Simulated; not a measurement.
# CdO4C4H4, r2SCAN: a self-consistent calculation at fixed positions

Program: an electronic-structure code (development build), plane waves with its own PAW datasets. The cell is a known structure type with other elements put in, then strained and with its atoms displaced. It was generated, and needn't be a real material.

## Input

Lengths are in Å, energies in eV and positions fractional. Keys for the starting density, mixing and convergence are left out.

```yaml
crystal:
  lattice:
    - [3.953095, 3.120016, 0.02361]
    - [3.973345, -3.145683, 0.013899]
    - [2.045179, -0.016339, -6.085814]
  atoms:
    - { symbol: Cd, position: [0.995819, 0.008141, 0.000811] }
    - { symbol: O, position: [0.80274, 0.202214, 0.748602] }
    - { symbol: O, position: [0.802509, 0.191602, 0.245718] }
    - { symbol: C, position: [0.3889, 0.414698, 0.584032] }
    - { symbol: C, position: [0.588709, 0.605291, 0.421935] }
    - { symbol: H, position: [0.229225, 0.53587, 0.66704] }
    - { symbol: H, position: [0.459635, 0.774385, 0.333763] }
    - { symbol: H, position: [0.307153, 0.306136, 0.499645] }
    - { symbol: H, position: [0.70169, 0.697509, 0.500361] }
    - { symbol: C, position: [0.54529, 0.193427, 0.758289] }
    - { symbol: C, position: [0.79761, 0.455922, 0.239337] }
    - { symbol: O, position: [0.409925, 0.020198, 0.901023] }
    - { symbol: O, position: [0.981195, 0.589064, 0.094592] }
kpoints:
  mp_grid: { grid: [4, 4, 3], shift: [0.0, 0.5, 0.5] }
magnetization:
  spin_polarized: false
scf:
  occupations: { method: fermi_dirac }
  lower_state_search: "off"
hamiltonian:
  pseudopotentials: { kind: paw }
  xc: r2scan
basis:
  ecutwfc: 500
```

## Result

- Free energy: -11611.0950 eV per cell, -893.1612 eV per atom (its zero depends on the PAW datasets)
- Energy extrapolated to zero smearing: -11611.0950 eV per cell
- Valence electrons: 64
- k-points at the start of the run: 24
- Spin: not polarised

Electrons near each atom are the smooth valence density's integral over a sphere (radii in Å: Cd 1.40, O 0.95, C 1.06, H 0.66). The spheres may overlap, only waves up to 11 Å⁻¹ are summed, and the values aren't ionic charges.

| Atom | Electrons |
|---|---|
| Cd 1 | 19.22 |
| O 2 | 5.97 |
| O 3 | 5.94 |
| C 4 | 4.65 |
| C 5 | 4.56 |
| H 6 | 0.97 |
| H 7 | 0.89 |
| H 8 | 0.91 |
| H 9 | 0.88 |
| C 10 | 5.27 |
| C 11 | 5.02 |
| O 12 | 5.98 |
| O 13 | 5.92 |

Long-wave Fourier components of the smooth valence density, as its integral over the cell times exp(-iG·r), in electrons:

| h k l | d, Å | Re | Im |
|---|---|---|---|
| 0 0 1 | 6.095 | 18.8 | 0.17 |
| 0 1 0 | 4.827 | 12.6 | -11.2 |
| 1 0 0 | 4.803 | 12.6 | 10.8 |
| 0 1 1 | 4.227 | 27.8 | 7.65 |
| 1 0 1 | 4.198 | 27.8 | -8.51 |
| 1 1 1 | 3.775 | 1.08 | -0.67 |
| 1 1 0 | 3.763 | 16.8 | -0.27 |
| 0 1 -1 | 3.457 | 14.2 | -6.86 |
| 1 0 -1 | 3.455 | 14.3 | 6.96 |
| 1 -1 0 | 3.133 | 2.80 | -0.61 |
| 0 0 2 | 3.048 | 6.82 | -0.53 |
| 0 1 2 | 2.853 | 9.09 | 18.7 |
| 1 1 2 | 2.845 | 9.32 | -0.89 |
| 1 0 2 | 2.840 | 10.3 | -19.0 |

This state isn't known to be the ground state.
